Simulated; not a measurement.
# Rb4Au2Na2O8, r2SCAN: a self-consistent calculation at fixed positions

Program: an electronic-structure code (development build), plane waves with its own PAW datasets. The cell is a known structure type with other elements put in, at an estimated volume. It was generated, and needn't be a real material.

## Input

Lengths are in Å, energies in eV and positions fractional. Keys for the starting density, mixing and convergence are left out.

```yaml
crystal:
  lattice:
    - [6.005553, 0.0, 0.0]
    - [0.0, 6.081083, 0.0]
    - [-0.313066, 0.0, 8.075781]
  atoms:
    - { symbol: Rb, position: [0.29985, 0.25, 0.50484] }
    - { symbol: Rb, position: [0.70015, 0.75, 0.49516] }
    - { symbol: Rb, position: [0.85438, 0.25, 0.82005] }
    - { symbol: Rb, position: [0.14562, 0.75, 0.17995] }
    - { symbol: Au, position: [0.78706, 0.25, 0.25549] }
    - { symbol: Au, position: [0.21294, 0.75, 0.74451] }
    - { symbol: Na, position: [0.3668, 0.25, 0.0259] }
    - { symbol: Na, position: [0.6332, 0.75, 0.9741] }
    - { symbol: O, position: [0.7983, 0.25, 0.4681] }
    - { symbol: O, position: [0.2017, 0.75, 0.5319] }
    - { symbol: O, position: [0.0524, 0.25, 0.1793] }
    - { symbol: O, position: [0.9476, 0.75, 0.8207] }
    - { symbol: O, position: [0.6402, 0.0223, 0.1813] }
    - { symbol: O, position: [0.3598, 0.5223, 0.8187] }
    - { symbol: O, position: [0.3598, 0.9777, 0.8187] }
    - { symbol: O, position: [0.6402, 0.4777, 0.1813] }
kpoints:
  mp_grid: { grid: [3, 3, 3], shift: [0.5, 0.5, 0.0] }
magnetization:
  spin_polarized: false
scf:
  occupations: { method: fermi_dirac, width: 0.0651 }
  lower_state_search: "off"
hamiltonian:
  pseudopotentials: { kind: paw }
  xc: r2scan
total_charge: 2
basis:
  ecutwfc: 500
```

## Result

- Free energy: -46961.4015 eV per cell, -2935.0876 eV per atom (its zero depends on the PAW datasets)
- Energy extrapolated to zero smearing: -46961.3000 eV per cell
- Valence electrons: 138
- k-points at the start of the run: 10
- Spin: not polarised

Electrons near each atom are the smooth valence density's integral over a sphere (radii in Å: Rb 1.40, Au 1.40, Na 1.40, O 0.95). The spheres may overlap, only waves up to 11 Å⁻¹ are summed, and the values aren't ionic charges.

| Atom | Electrons |
|---|---|
| Rb 1 | 7.44 |
| Rb 2 | 7.44 |
| Rb 3 | 7.43 |
| Rb 4 | 7.43 |
| Au 5 | 19.94 |
| Au 6 | 19.94 |
| Na 7 | 8.35 |
| Na 8 | 8.35 |
| O 9 | 5.76 |
| O 10 | 5.76 |
| O 11 | 5.76 |
| O 12 | 5.76 |
| O 13 | 5.75 |
| O 14 | 5.75 |
| O 15 | 5.75 |
| O 16 | 5.75 |

Long-wave Fourier components of the smooth valence density, as its integral over the cell times exp(-iG·r), in electrons:

| h k l | d, Å | Re | Im |
|---|---|---|---|
| 0 0 1 | 8.076 | 9.80 | 0.00 |
| 1 0 0 | 6.001 | 0.61 | 0.00 |
| 1 0 -1 | 4.909 | -40.9 | 0.00 |
| 0 1 1 | 4.858 | -35.6 | 0.00 |
| 0 1 -1 | 4.858 | 35.6 | 0.00 |
| 1 0 1 | 4.730 | 24.9 | 0.00 |
| 1 1 0 | 4.271 | 23.6 | 0.00 |
| 1 -1 0 | 4.271 | -23.6 | 0.00 |
| 0 0 2 | 4.038 | -20.0 | 0.00 |
| 1 1 -1 | 3.820 | -1.22 | 0.00 |
| 1 -1 -1 | 3.820 | 1.22 | 0.00 |
| 1 1 1 | 3.733 | -14.3 | 0.00 |
| 1 -1 1 | 3.733 | 14.3 | 0.00 |
| 1 0 -2 | 3.412 | -10.3 | 0.00 |

This state isn't known to be the ground state.
